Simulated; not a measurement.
# Ga2H8, r2SCAN: a self-consistent calculation at fixed positions

Program: an electronic-structure code (development build), plane waves with its own PAW datasets. The cell is a known structure type with other elements put in, at an estimated volume. It was generated, and needn't be a real material.

## Input

Lengths are in Å, energies in eV and positions fractional. Keys for the starting density, mixing and convergence are left out.

```yaml
crystal:
  lattice:
    - [0.0, 4.268537, 0.0]
    - [4.16502, -2.134268, 0.0]
    - [-0.143795, 2.134268, -7.169208]
  atoms:
    - { symbol: Ga, position: [0.9258, 0.75, 0.75] }
    - { symbol: Ga, position: [0.0742, 0.25, 0.25] }
    - { symbol: H, position: [0.9698, 0.4509, 0.8035] }
    - { symbol: H, position: [0.3224, 0.0491, 0.6965] }
    - { symbol: H, position: [0.0302, 0.5491, 0.1965] }
    - { symbol: H, position: [0.6776, 0.9509, 0.3035] }
    - { symbol: H, position: [0.7493, 0.6467, 0.5765] }
    - { symbol: H, position: [0.6791, 0.8533, 0.9235] }
    - { symbol: H, position: [0.2507, 0.3533, 0.4235] }
    - { symbol: H, position: [0.3209, 0.1467, 0.0765] }
kpoints:
  mp_grid: { grid: [5, 4, 3], shift: [0.0, 0.0, 0.0] }
magnetization:
  spin_polarized: false
scf:
  occupations: { method: fermi_dirac, width: 0.0477 }
  lower_state_search: "off"
hamiltonian:
  pseudopotentials: { kind: paw }
  xc: r2scan
basis:
  ecutwfc: 500
```

## Result

- Free energy: -7701.2267 eV per cell, -770.1227 eV per atom (its zero depends on the PAW datasets)
- Energy extrapolated to zero smearing: -7701.1979 eV per cell
- Valence electrons: 34
- k-points at the start of the run: 31
- Spin: not polarised

Electrons near each atom are the smooth valence density's integral over a sphere (radii in Å: Ga 1.40, H 0.66). The spheres may overlap, only waves up to 11 Å⁻¹ are summed, and the values aren't ionic charges.

| Atom | Electrons |
|---|---|
| Ga 1 | 12.43 |
| Ga 2 | 12.43 |
| H 3 | 0.61 |
| H 4 | 0.61 |
| H 5 | 0.61 |
| H 6 | 0.61 |
| H 7 | 0.62 |
| H 8 | 0.62 |
| H 9 | 0.62 |
| H 10 | 0.62 |

Long-wave Fourier components of the smooth valence density, as its integral over the cell times exp(-iG·r), in electrons:

| h k l | d, Å | Re | Im |
|---|---|---|---|
| 1 0 0 | 3.680 | 18.0 | 0.00 |
| 1 -1 1 | 3.680 | 18.0 | 0.00 |
| 1 0 1 | 3.664 | -9.12 | 0.00 |
| 1 -1 0 | 3.664 | 9.13 | 0.00 |
| 0 1 -1 | 3.633 | 20.8 | 0.00 |
| 0 0 2 | 3.585 | -20.3 | 0.00 |
| 0 1 1 | 3.570 | -19.3 | 0.00 |
| 1 0 -1 | 2.987 | 8.50 | 0.00 |
| 1 -1 2 | 2.987 | -8.50 | 0.00 |
| 1 0 2 | 2.961 | -17.7 | 0.00 |
| 1 -1 -1 | 2.961 | -17.7 | 0.00 |
| 1 1 0 | 2.303 | -10.5 | 0.00 |
| 1 -2 1 | 2.303 | 10.5 | 0.00 |
| 1 0 -2 | 2.299 | -13.8 | 0.00 |

This state isn't known to be the ground state.
